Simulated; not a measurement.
# NH3, r2SCAN: a self-consistent calculation at fixed positions

Program: an electronic-structure code (development build), plane waves with its own PAW datasets. The system is an isolated atom, molecule or cluster in a periodic box.

## Input

Lengths are in Å, energies in eV and positions fractional. Keys for the starting density, mixing and convergence are left out.

```yaml
crystal:
  lattice:
    - [10.908618, 0.0, 0.0]
    - [0.0, 11.005125, 0.0]
    - [0.0, 0.0, 10.664885]
  atoms:
    - { symbol: "N", position: [0.51205367, 0.523059482, 0.521424279] }
    - { symbol: H, position: [0.563593859, 0.507459603, 0.446379635] }
    - { symbol: H, position: [0.436406141, 0.567420833, 0.496364743] }
    - { symbol: H, position: [0.483532994, 0.432579167, 0.553620365] }
kpoints:
  mp_grid: { grid: [1, 1, 1], shift: [0.0, 0.0, 0.0] }
magnetization:
  spin_polarized: false
scf:
  occupations: { method: fermi_dirac }
  lower_state_search: "off"
hamiltonian:
  pseudopotentials: { kind: paw }
  xc: r2scan
basis:
  ecutwfc: 500
```

## Result

- Free energy: -433.4985 eV per cell, -108.3746 eV per atom (its zero depends on the PAW datasets)
- Energy extrapolated to zero smearing: -433.4985 eV per cell
- Valence electrons: 8
- k-points at the start of the run: 1
- Spin: not polarised

Electrons near each atom are the smooth valence density's integral over a sphere (radii in Å: N 1.02, H 0.66). The spheres may overlap, only waves up to 11 Å⁻¹ are summed, and the values aren't ionic charges.

| Atom | Electrons |
|---|---|
| N 1 | 5.42 |
| H 2 | 1.01 |
| H 3 | 1.01 |
| H 4 | 0.83 |

Long-wave Fourier components of the smooth valence density, as its integral over the cell times exp(-iG·r), in electrons:

| h k l | d, Å | Re | Im |
|---|---|---|---|
| 0 1 0 | 11.005 | -7.54 | 0.83 |
| 1 0 0 | 10.909 | -7.59 | 0.35 |
| 0 0 1 | 10.665 | -7.56 | 0.74 |
| 1 1 0 | 7.747 | 7.14 | -1.13 |
| 1 -1 0 | 7.747 | 7.17 | 0.42 |
| 0 1 1 | 7.659 | 7.10 | -1.48 |
| 0 1 -1 | 7.659 | 7.15 | -0.12 |
| 1 0 1 | 7.626 | 7.19 | -1.04 |
| 1 0 -1 | 7.626 | 7.16 | 0.41 |
| 1 1 1 | 6.268 | -6.76 | 1.72 |
| 1 1 -1 | 6.268 | -6.76 | 0.42 |
| 1 -1 1 | 6.268 | -6.82 | 0.27 |
| 1 -1 -1 | 6.268 | -6.74 | -1.11 |
| 0 2 0 | 5.503 | 6.32 | -1.47 |

This state isn't known to be the ground state.
